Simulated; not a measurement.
# Se8Sr4Ge2, r2SCAN: a self-consistent calculation at fixed positions

Program: an electronic-structure code (development build), plane waves with its own PAW datasets. The cell is disordered. It was generated, and needn't be a real material.

## Input

Lengths are in Å, energies in eV and positions fractional. Keys for the starting density, mixing and convergence are left out.

```yaml
crystal:
  lattice:
    - [6.117393, -1.274382, 1.346826]
    - [-1.008819, 9.268853, -0.47068]
    - [-0.737101, 0.120901, 7.306089]
  atoms:
    - { symbol: Se, position: [0.928015, 0.099223, 0.46678] }
    - { symbol: Se, position: [0.165499, 0.430745, 0.390482] }
    - { symbol: Se, position: [0.897053, 0.609907, 0.495671] }
    - { symbol: Se, position: [0.457596, 0.704286, 0.249962] }
    - { symbol: Sr, position: [0.352087, 0.588602, 0.768501] }
    - { symbol: Sr, position: [0.281718, 0.924009, 0.548242] }
    - { symbol: Se, position: [0.375149, 0.23861, 0.909504] }
    - { symbol: Se, position: [0.056645, 0.704414, 0.134131] }
    - { symbol: Ge, position: [0.388722, 0.979161, 0.080265] }
    - { symbol: Ge, position: [0.865887, 0.325637, 0.699278] }
    - { symbol: Se, position: [0.723443, 0.498359, 0.966995] }
    - { symbol: Se, position: [0.019736, 0.333243, 0.051891] }
    - { symbol: Sr, position: [0.584086, 0.298005, 0.342856] }
    - { symbol: Sr, position: [0.889125, 0.965543, 0.952155] }
kpoints:
  mp_grid: { grid: [3, 2, 3], shift: [0.0, 0.5, 0.5] }
magnetization:
  spin_polarized: false
scf:
  occupations: { method: gaussian, width: 0.029 }
  lower_state_search: "off"
hamiltonian:
  pseudopotentials: { kind: paw }
  xc: r2scan
basis:
  ecutwfc: 500
```

## Result

- Free energy: -66659.0203 eV per cell, -4761.3586 eV per atom (its zero depends on the PAW datasets)
- Energy extrapolated to zero smearing: -66659.0198 eV per cell
- Valence electrons: 196
- k-points at the start of the run: 9
- Spin: not polarised

Electrons near each atom are the smooth valence density's integral over a sphere (radii in Å: Se 1.40, Sr 1.40, Ge 1.40). The spheres may overlap, only waves up to 11 Å⁻¹ are summed, and the values aren't ionic charges.

| Atom | Electrons |
|---|---|
| Se 1 | 14.90 |
| Se 2 | 14.89 |
| Se 3 | 14.91 |
| Se 4 | 14.84 |
| Sr 5 | 7.94 |
| Sr 6 | 7.94 |
| Se 7 | 14.88 |
| Se 8 | 14.83 |
| Ge 9 | 12.65 |
| Ge 10 | 12.59 |
| Se 11 | 14.92 |
| Se 12 | 14.88 |
| Sr 13 | 7.97 |
| Sr 14 | 7.93 |

Long-wave Fourier components of the smooth valence density, as the integral over the cell of the density times exp(-iG·r), in electrons:

| h k l | d, Å | Re | Im |
|---|---|---|---|
| 0 1 0 | 8.869 | -30.1 | -12.8 |
| 0 0 1 | 7.299 | 13.8 | -20.5 |
| 1 0 0 | 6.037 | 24.9 | -7.50 |
| 1 -1 0 | 5.922 | -21.6 | -1.86 |
| 0 1 1 | 5.670 | 22.9 | -2.24 |
| 0 1 -1 | 5.603 | -21.3 | -4.76 |
| 1 0 1 | 4.922 | -32.9 | -5.70 |
| 1 -1 1 | 4.837 | 13.4 | -11.5 |
| 0 2 0 | 4.434 | -1.66 | -1.86 |
| 1 0 -1 | 4.422 | -4.44 | -6.67 |
| 1 1 0 | 4.394 | -5.83 | -20.7 |
| 1 -1 -1 | 4.392 | -8.83 | -27.9 |
| 1 -2 0 | 4.263 | -4.91 | 7.30 |
| 1 1 1 | 3.915 | -6.80 | -0.88 |

This state isn't known to be the ground state.
